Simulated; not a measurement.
# S2Nd2, PBE: a self-consistent calculation at fixed positions

Program: an electronic-structure code (development build), plane waves with its own PAW datasets. The cell is strained, with displaced atoms. It was generated, and needn't be a real material.

## Input

Lengths are in Å, energies in eV and positions fractional. Keys for the starting density, mixing and convergence are left out.

```yaml
crystal:
  lattice:
    - [-5.357877, 2.680269, 2.791921]
    - [2.575484, -0.057178, 2.64219]
    - [2.606925, 2.624862, -0.08862]
  atoms:
    - { symbol: S, position: [0.244757, 0.775001, 0.734678] }
    - { symbol: S, position: [0.749904, 0.235448, 0.258688] }
    - { symbol: Nd, position: [0.991829, 0.988405, 0.997885] }
    - { symbol: Nd, position: [0.504264, 0.515252, 0.485984] }
kpoints:
  mp_grid: { grid: [3, 6, 6], shift: [0.5, 0.0, 0.0] }
magnetization:
  spin_polarized: false
scf:
  occupations: { method: fermi_dirac }
  lower_state_search: "off"
hamiltonian:
  pseudopotentials: { kind: paw }
  xc: pbe
basis:
  ecutwfc: 420
```

## Result

- Free energy: -16470.8279 eV per cell, -4117.7070 eV per atom (its zero depends on the PAW datasets)
- Energy extrapolated to zero smearing: -16470.3792 eV per cell
- Valence electrons: 40
- k-points at the start of the run: 56
- Spin: not polarised

Electrons near each atom are the smooth valence density's integral over a sphere (radii in Å: S 1.32, Nd 1.40). The spheres may overlap, only waves up to 11 Å⁻¹ are summed, and the values aren't ionic charges.

| Atom | Electrons |
|---|---|
| S 1 | 5.67 |
| S 2 | 5.74 |
| Nd 3 | 11.85 |
| Nd 4 | 11.82 |

Long-wave Fourier components of the smooth valence density, as its integral over the cell times exp(-iG·r), in electrons:

| h k l | d, Å | Re | Im |
|---|---|---|---|
| 1 0 0 | 6.239 | 0.15 | 0.91 |
| 0 1 0 | 3.229 | 0.78 | 1.20 |
| 0 0 1 | 3.214 | -0.43 | -0.55 |
| 1 -1 -1 | 3.122 | -0.38 | -0.12 |
| 2 0 0 | 3.120 | 8.05 | 0.14 |
| 1 0 -1 | 3.119 | 8.05 | -0.51 |
| 1 -1 0 | 3.072 | 8.02 | 0.05 |
| 0 1 1 | 2.985 | 7.74 | 0.58 |
| 1 1 0 | 2.699 | 15.6 | -0.06 |
| 1 0 1 | 2.652 | 15.1 | 0.85 |
| 2 -1 -1 | 2.633 | 14.9 | 0.03 |
| 2 0 -1 | 2.499 | 0.19 | 1.16 |
| 2 -1 0 | 2.444 | -0.55 | -0.10 |
| 1 1 1 | 2.402 | 0.07 | 0.80 |

This state isn't known to be the ground state.
